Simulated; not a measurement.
# Al4I2La4, HSE06: a self-consistent calculation at fixed positions

Program: an electronic-structure code (development build), plane waves with its own PAW datasets. The cell is strained, with displaced atoms. It was generated, and needn't be a real material. It carries a charge of -2 e.

## Input

Lengths are in Å, energies in eV and positions fractional. Keys for the starting density, mixing and convergence are left out.

```yaml
crystal:
  lattice:
    - [4.267031, -0.05711, -0.069182]
    - [-2.182974, 3.864693, 0.106396]
    - [-0.278593, 0.333887, 17.779269]
  atoms:
    - { symbol: Al, position: [0.721633, 0.344851, 0.998113] }
    - { symbol: Al, position: [0.290497, 0.684696, 0.501862] }
    - { symbol: Al, position: [0.68436, 0.308111, 0.491525] }
    - { symbol: Al, position: [0.264806, 0.616249, 0.981948] }
    - { symbol: I, position: [0.32122, 0.651477, 0.256848] }
    - { symbol: I, position: [0.583944, 0.261726, 0.75396] }
    - { symbol: La, position: [0.023299, 0.053318, 0.116664] }
    - { symbol: La, position: [0.979893, 0.004975, 0.609324] }
    - { symbol: La, position: [0.979872, 0.963862, 0.380628] }
    - { symbol: La, position: [0.911679, 0.946949, 0.859231] }
kpoints:
  mp_grid: { grid: [3, 3, 1], shift: [0, 0, 0] }
magnetization:
  spin_polarized: false
scf:
  occupations: { method: fermi_dirac }
hamiltonian:
  pseudopotentials: { kind: paw }
  xc: hse06
total_charge: -2
basis:
  ecutwfc: 420
```

## Result

The hybrid ran on the mesh above. Its free energy and density were then corrected to a 5×5×1 mesh, by adding the change that a PBE run showed between the two meshes.

- Free energy: -42190.8666 eV per cell, -4219.0867 eV per atom (its zero depends on the PAW datasets)
- Valence electrons: 92
- k-points at the start of the run: 5
- Spin: not polarised

Electrons near each atom are the smooth valence density's integral over a sphere (radii in Å: Al 1.40, I 1.40, La 1.40). The spheres may overlap, only waves up to 11 Å⁻¹ are summed, and the values aren't ionic charges.

| Atom | Electrons |
|---|---|
| Al 1 | 2.43 |
| Al 2 | 2.46 |
| Al 3 | 2.45 |
| Al 4 | 2.41 |
| I 5 | 15.21 |
| I 6 | 15.27 |
| La 7 | 8.25 |
| La 8 | 8.30 |
| La 9 | 8.31 |
| La 10 | 8.31 |

Long-wave Fourier components of the smooth valence density, as the integral over the cell of the density times exp(-iG·r), in electrons:

| h k l | d, Å | Re | Im |
|---|---|---|---|
| 0 0 1 | 17.763 | -1.69 | 0.86 |
| 0 0 2 | 8.882 | -19.5 | 3.07 |
| 0 0 3 | 5.921 | -2.41 | -1.51 |
| 0 0 4 | 4.441 | 6.26 | -8.25 |
| 0 1 0 | 3.833 | 11.4 | -1.35 |
| 0 1 1 | 3.776 | 18.4 | 4.52 |
| 1 -1 0 | 3.768 | 7.39 | 2.29 |
| 1 -1 -1 | 3.720 | -20.1 | 0.00 |
| 0 1 -1 | 3.719 | -21.0 | -8.21 |
| 1 0 0 | 3.687 | 4.28 | -1.36 |
| 1 -1 1 | 3.652 | 19.0 | 1.45 |
| 1 0 -1 | 3.617 | 17.9 | 6.08 |
| 1 0 1 | 3.604 | -19.4 | -4.39 |
| 0 1 2 | 3.568 | 1.55 | 0.61 |

This state isn't known to be the ground state.
